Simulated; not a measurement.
# Li2O3Pr, PBE +U with spin-orbit coupling: a self-consistent calculation at fixed positions

Program: an electronic-structure code (development build), plane waves with its own PAW datasets. The cell is strained, with displaced atoms. It was generated, and needn't be a real material.

## Input

Lengths are in Å, energies in eV and positions fractional. Keys for the starting density, mixing and convergence are left out.

```yaml
crystal:
  lattice:
    - [-0.090968, 4.501207, -0.013126]
    - [5.096086, -2.348392, 0.062927]
    - [-0.041146, 0.010301, -3.57104]
  atoms:
    - { symbol: Li, position: [0.656426, 0.322331, 0.492312] }
    - { symbol: Li, position: [0.349751, 0.688768, 0.476757] }
    - { symbol: O, position: [0.513503, 0.018604, 0.980364] }
    - { symbol: O, position: [0.854594, 0.705622, 0.483908] }
    - { symbol: O, position: [0.152554, 0.310498, 0.497335] }
    - { symbol: Pr, position: [0.980164, 0.990277, 0.985242], spin: 2, spin_axis: [-0.01152, 0.00288, -0.99993] }
kpoints:
  mp_grid: { grid: [5, 4, 5], shift: [0.0, 0.0, 0.5] }
magnetization:
  noncollinear: true
  spin_orbit: true
scf:
  occupations: { method: fermi_dirac }
hamiltonian:
  pseudopotentials: { kind: paw_fr }
  xc: pbe
  hubbard:
    projectors: all-electron-ortho-atomic
    sites: [{ species: Pr, l: f, u_eff: 2.44 }]
basis:
  ecutwfc: 420
```

## Result

- Free energy: -9059.1574 eV per cell, -1509.8596 eV per atom (its zero depends on the PAW datasets)
- Energy extrapolated to zero smearing: -9059.1570 eV per cell
- Valence electrons: 37
- k-points at the start of the run: 100
- Spin: spinor wavefunctions
- Total spin moment of the cell: about (0.7, 0.2, 0.0) μB

Electrons near each atom are the smooth valence density's integral over a sphere (radii in Å: Li 1.40, O 0.95, Pr 1.40). The spheres may overlap, only waves up to 11 Å⁻¹ are summed, and the values aren't ionic charges. The spin moments are the program's own, under a smooth weight round each atom that overlaps its neighbours', so an atom can show some of a neighbour's spin and they needn't add up to the total.

| Atom | Electrons | Spin moment (x, y, z), μB |
|---|---|---|
| Li 1 | 2.99 | -0.01, 0.00, 0.00 |
| Li 2 | 3.01 | -0.01, 0.00, 0.00 |
| O 3 | 5.64 | -0.03, -0.01, 0.00 |
| O 4 | 5.65 | -0.04, -0.01, 0.00 |
| O 5 | 5.60 | -0.07, -0.02, 0.00 |
| Pr 6 | 10.51 | 0.83, 0.24, 0.00 |

Eigenvalues of the Hubbard occupation matrices (spin and orbital together):

- Pr 6 4f: 0.00 0.03 0.04 0.04 0.04 0.04 0.05 0.08 0.11 0.12 0.14 0.17 0.21 0.99

Long-wave Fourier components of the smooth valence density, as its integral over the cell times exp(-iG·r), in electrons:

| h k l | d, Å | Re | Im |
|---|---|---|---|
| 0 1 0 | 5.047 | 9.13 | 0.11 |
| 1 -1 0 | 4.171 | 6.48 | 0.49 |
| 1 0 0 | 4.050 | 6.30 | 1.32 |
| 0 0 1 | 3.570 | -2.34 | 0.27 |
| 0 1 -1 | 2.946 | 13.7 | -1.69 |
| 0 1 1 | 2.884 | 14.5 | 0.96 |
| 1 -2 0 | 2.747 | -4.05 | -1.10 |
| 1 -1 1 | 2.731 | -2.65 | -0.12 |
| 1 -1 -1 | 2.694 | -2.35 | 0.27 |
| 1 0 -1 | 2.684 | -2.56 | 1.19 |
| 1 0 1 | 2.672 | -2.47 | 0.81 |
| 1 1 0 | 2.645 | -4.03 | 2.09 |
| 0 2 0 | 2.523 | -0.48 | 0.42 |
| 2 -1 0 | 2.249 | 16.9 | 0.44 |

This state isn't known to be the ground state. An open f shell has many self-consistent states, and a run often ends in a higher one.
